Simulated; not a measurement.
# CuPt3, PBE0: a self-consistent calculation at fixed positions

Program: an electronic-structure code (development build), plane waves with its own PAW datasets. The cell is a known structure type with other elements put in, at an estimated volume. It was generated, and needn't be a real material.

## Input

Lengths are in Å, energies in eV and positions fractional. Keys for the starting density, mixing and convergence are left out.

```yaml
crystal:
  lattice:
    - [3.817347, 0.0, 0.0]
    - [0.0, 3.817347, 0.0]
    - [0.0, 0.0, 3.817347]
  atoms:
    - { symbol: Cu, position: [0.0, 0.0, 0.0] }
    - { symbol: Pt, position: [0.0, 0.5, 0.5] }
    - { symbol: Pt, position: [0.5, 0.0, 0.5] }
    - { symbol: Pt, position: [0.5, 0.5, 0.0] }
kpoints:
  mp_grid: { grid: [3, 3, 3], shift: [0, 0, 0] }
magnetization:
  spin_polarized: false
scf:
  occupations: { method: fermi_dirac }
hamiltonian:
  pseudopotentials: { kind: paw }
  xc: pbe0
basis:
  ecutwfc: 420
```

## Result

The hybrid ran on the mesh above. Its free energy and density were then corrected to a 5×5×5 mesh, by adding the change that a PBE run showed between the two meshes.

- Free energy: -44191.8830 eV per cell, -11047.9708 eV per atom (its zero depends on the PAW datasets)
- Valence electrons: 73
- k-points at the start of the run: 4
- Spin: not polarised

Electrons near each atom are the smooth valence density's integral over a sphere (radii in Å: Cu 1.40, Pt 1.40). The spheres may overlap, only waves up to 11 Å⁻¹ are summed, and the values aren't ionic charges.

| Atom | Electrons |
|---|---|
| Cu 1 | 18.82 |
| Pt 2 | 17.25 |
| Pt 3 | 17.25 |
| Pt 4 | 17.25 |

Long-wave Fourier components of the smooth valence density, as its integral over the cell times exp(-iG·r), in electrons:

| h k l | d, Å | Re | Im |
|---|---|---|---|
| 0 0 1 | 3.817 | 3.00 | 0.00 |
| 0 1 0 | 3.817 | 3.00 | 0.00 |
| 1 0 0 | 3.817 | 3.00 | 0.00 |
| 0 1 1 | 2.699 | 4.14 | 0.00 |
| 0 1 -1 | 2.699 | 4.14 | 0.00 |
| 1 0 1 | 2.699 | 4.14 | 0.00 |
| 1 0 -1 | 2.699 | 4.14 | 0.00 |
| 1 1 0 | 2.699 | 4.14 | 0.00 |
| 1 -1 0 | 2.699 | 4.14 | 0.00 |
| 1 1 1 | 2.204 | 34.6 | 0.00 |
| 1 1 -1 | 2.204 | 34.6 | 0.00 |
| 1 -1 1 | 2.204 | 34.6 | 0.00 |
| 1 -1 -1 | 2.204 | 34.6 | 0.00 |
| 0 0 2 | 1.909 | 28.6 | 0.00 |

This state isn't known to be the ground state.
